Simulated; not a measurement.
# Hg2, PBEsol: a self-consistent calculation at fixed positions

Program: an electronic-structure code (development build), plane waves with its own PAW datasets. The cell is a known structure type with other elements put in, then strained and with its atoms displaced. It was generated, and needn't be a real material.

## Input

Lengths are in Å, energies in eV and positions fractional. Keys for the starting density, mixing and convergence are left out.

```yaml
crystal:
  lattice:
    - [3.432459, -0.053797, -0.04499]
    - [-1.762819, 2.955417, 0.062415]
    - [-0.072269, 0.074043, 5.244398]
  atoms:
    - { symbol: Hg, position: [0.332048, 0.663814, 0.263647] }
    - { symbol: Hg, position: [0.677649, 0.334307, 0.757242] }
kpoints:
  mp_grid: { grid: [6, 6, 4], shift: [0.0, 0.0, 0.5] }
magnetization:
  spin_polarized: false
scf:
  occupations: { method: fermi_dirac }
  lower_state_search: "off"
hamiltonian:
  pseudopotentials: { kind: paw }
  xc: pbesol
basis:
  ecutwfc: 420
```

## Result

- Free energy: -27335.9783 eV per cell, -13667.9891 eV per atom (its zero depends on the PAW datasets)
- Energy extrapolated to zero smearing: -27335.9681 eV per cell
- Valence electrons: 40
- k-points at the start of the run: 72
- Spin: not polarised

Electrons near each atom are the smooth valence density's integral over a sphere (radii in Å: Hg 1.40). The spheres may overlap, only waves up to 11 Å⁻¹ are summed, and the values aren't ionic charges.

| Atom | Electrons |
|---|---|
| Hg 1 | 18.48 |
| Hg 2 | 18.48 |

Long-wave Fourier components of the smooth valence density, as its integral over the cell times exp(-iG·r), in electrons:

| h k l | d, Å | Re | Im |
|---|---|---|---|
| 0 0 1 | 5.242 | -0.68 | 0.04 |
| 1 -1 0 | 3.000 | -13.1 | 0.47 |
| 0 1 0 | 2.927 | -12.5 | -0.07 |
| 1 0 0 | 2.920 | -11.4 | 0.35 |
| 1 -1 -1 | 2.646 | -18.7 | -0.55 |
| 0 0 2 | 2.621 | -21.8 | 2.88 |
| 0 1 1 | 2.585 | 18.9 | -1.13 |
| 1 -1 1 | 2.563 | 18.5 | -1.89 |
| 1 0 -1 | 2.561 | 19.2 | 0.68 |
| 1 0 1 | 2.542 | -18.6 | 1.79 |
| 0 1 -1 | 2.526 | -18.0 | -1.29 |
| 1 -1 -2 | 2.011 | 8.70 | 0.83 |
| 0 1 2 | 1.979 | 7.22 | -0.91 |
| 1 0 -2 | 1.959 | 6.45 | 0.65 |

This state isn't known to be the ground state.
